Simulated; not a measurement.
# O, PBE: a self-consistent calculation at fixed positions

Program: an electronic-structure code (development build), plane waves with its own PAW datasets. The system is an isolated atom, molecule or cluster in a periodic box.

## Input

Lengths are in Å, energies in eV and positions fractional. Keys for the starting density, mixing and convergence are left out.

```yaml
crystal:
  lattice:
    - [8.915559, 0.0, 0.0]
    - [0.0, 7.255221, 0.0]
    - [0.0, 0.0, 7.693788]
  atoms:
    - { symbol: O, position: [0.815613, 0.397834, 0.961417] }
kpoints:
  mp_grid: { grid: [1, 1, 1], shift: [0.0, 0.0, 0.0] }
magnetization:
  spin_polarized: false
scf:
  occupations: { method: fermi_dirac }
  lower_state_search: "off"
hamiltonian:
  pseudopotentials: { kind: paw }
  xc: pbe
basis:
  ecutwfc: 420
```

## Result

- Free energy: -560.3385 eV per cell, -560.3385 eV per atom (its zero depends on the PAW datasets)
- Energy extrapolated to zero smearing: -560.1475 eV per cell
- Valence electrons: 6
- k-points at the start of the run: 1
- Spin: not polarised

Electrons near each atom are the smooth valence density's integral over a sphere (radii in Å: O 0.95). The spheres may overlap, only waves up to 11 Å⁻¹ are summed, and the values aren't ionic charges.

| Atom | Electrons |
|---|---|
| O 1 | 5.00 |

Long-wave Fourier components of the smooth valence density, as its integral over the cell times exp(-iG·r), in electrons:

| h k l | d, Å | Re | Im |
|---|---|---|---|
| 1 0 0 | 8.916 | 2.30 | 5.26 |
| 0 0 1 | 7.694 | 5.49 | 1.36 |
| 0 1 0 | 7.255 | -4.49 | -3.36 |
| 1 0 1 | 5.825 | 0.92 | 5.34 |
| 1 0 -1 | 5.825 | 3.30 | 4.29 |
| 1 1 0 | 5.627 | 1.22 | -5.23 |
| 1 -1 0 | 5.627 | -4.67 | -2.65 |
| 0 1 1 | 5.279 | -3.36 | -4.10 |
| 0 1 -1 | 5.279 | -4.88 | -2.06 |
| 1 1 1 | 4.542 | 2.31 | -4.52 |
| 1 1 -1 | 4.542 | -0.06 | -5.08 |
| 1 -1 1 | 4.542 | -3.68 | -3.49 |
| 1 -1 -1 | 4.542 | -4.89 | -1.38 |
| 2 0 0 | 4.458 | -3.43 | 3.71 |

This state isn't known to be the ground state.
